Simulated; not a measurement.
# ScC2, PBE0: a self-consistent calculation at fixed positions

Program: an electronic-structure code (development build), plane waves with its own PAW datasets. The cell is a known structure type with other elements put in, then strained and with its atoms displaced. It was generated, and needn't be a real material.

## Input

Lengths are in Å, energies in eV and positions fractional. Keys for the starting density, mixing and convergence are left out.

```yaml
crystal:
  lattice:
    - [-0.011112, 3.562306, -0.080585]
    - [3.627546, -0.011112, 0.002003]
    - [1.806543, 1.842945, -2.947039]
  atoms:
    - { symbol: Sc, position: [0.002304, 0.010029, 0.981732] }
    - { symbol: C, position: [0.374365, 0.384057, 0.190898] }
    - { symbol: C, position: [0.588912, 0.584228, 0.777149] }
kpoints:
  mp_grid: { grid: [4, 4, 4], shift: [0, 0, 0] }
magnetization:
  spin_polarized: false
scf:
  occupations: { method: fermi_dirac }
hamiltonian:
  pseudopotentials: { kind: paw }
  xc: pbe0
basis:
  ecutwfc: 420
```

## Result

The hybrid ran on the mesh above. Its free energy and density were then corrected to a 6×6×6 mesh, by adding the change that a PBE run showed between the two meshes.

- Free energy: -2638.2024 eV per cell, -879.4008 eV per atom (its zero depends on the PAW datasets)
- Valence electrons: 19
- k-points at the start of the run: 36
- Spin: not polarised

Electrons near each atom are the smooth valence density's integral over a sphere (radii in Å: Sc 1.40, C 1.06). The spheres may overlap, only waves up to 11 Å⁻¹ are summed, and the values aren't ionic charges.

| Atom | Electrons |
|---|---|
| Sc 1 | 9.48 |
| C 2 | 4.46 |
| C 3 | 4.46 |

Long-wave Fourier components of the smooth valence density, as its integral over the cell times exp(-iG·r), in electrons:

| h k l | d, Å | Re | Im |
|---|---|---|---|
| 1 0 1 | 3.099 | 2.51 | -0.22 |
| 0 1 0 | 3.078 | 2.45 | -0.81 |
| 0 1 1 | 3.076 | 2.64 | -0.44 |
| 1 0 0 | 2.975 | 2.56 | -0.52 |
| 0 0 1 | 2.905 | 6.98 | 0.79 |
| 1 -1 0 | 2.549 | 9.39 | 0.33 |
| 1 1 1 | 2.533 | 9.12 | 1.42 |
| 1 -1 1 | 1.948 | 4.57 | 0.72 |
| 1 1 2 | 1.940 | 4.41 | 0.84 |
| 1 -1 -1 | 1.885 | 4.22 | -0.29 |
| 1 1 0 | 1.880 | 4.27 | -0.16 |
| 0 2 1 | 1.814 | 5.43 | 0.56 |
| 2 0 1 | 1.780 | 5.20 | 0.92 |
| 1 0 2 | 1.735 | 3.49 | 0.79 |

This state isn't known to be the ground state.
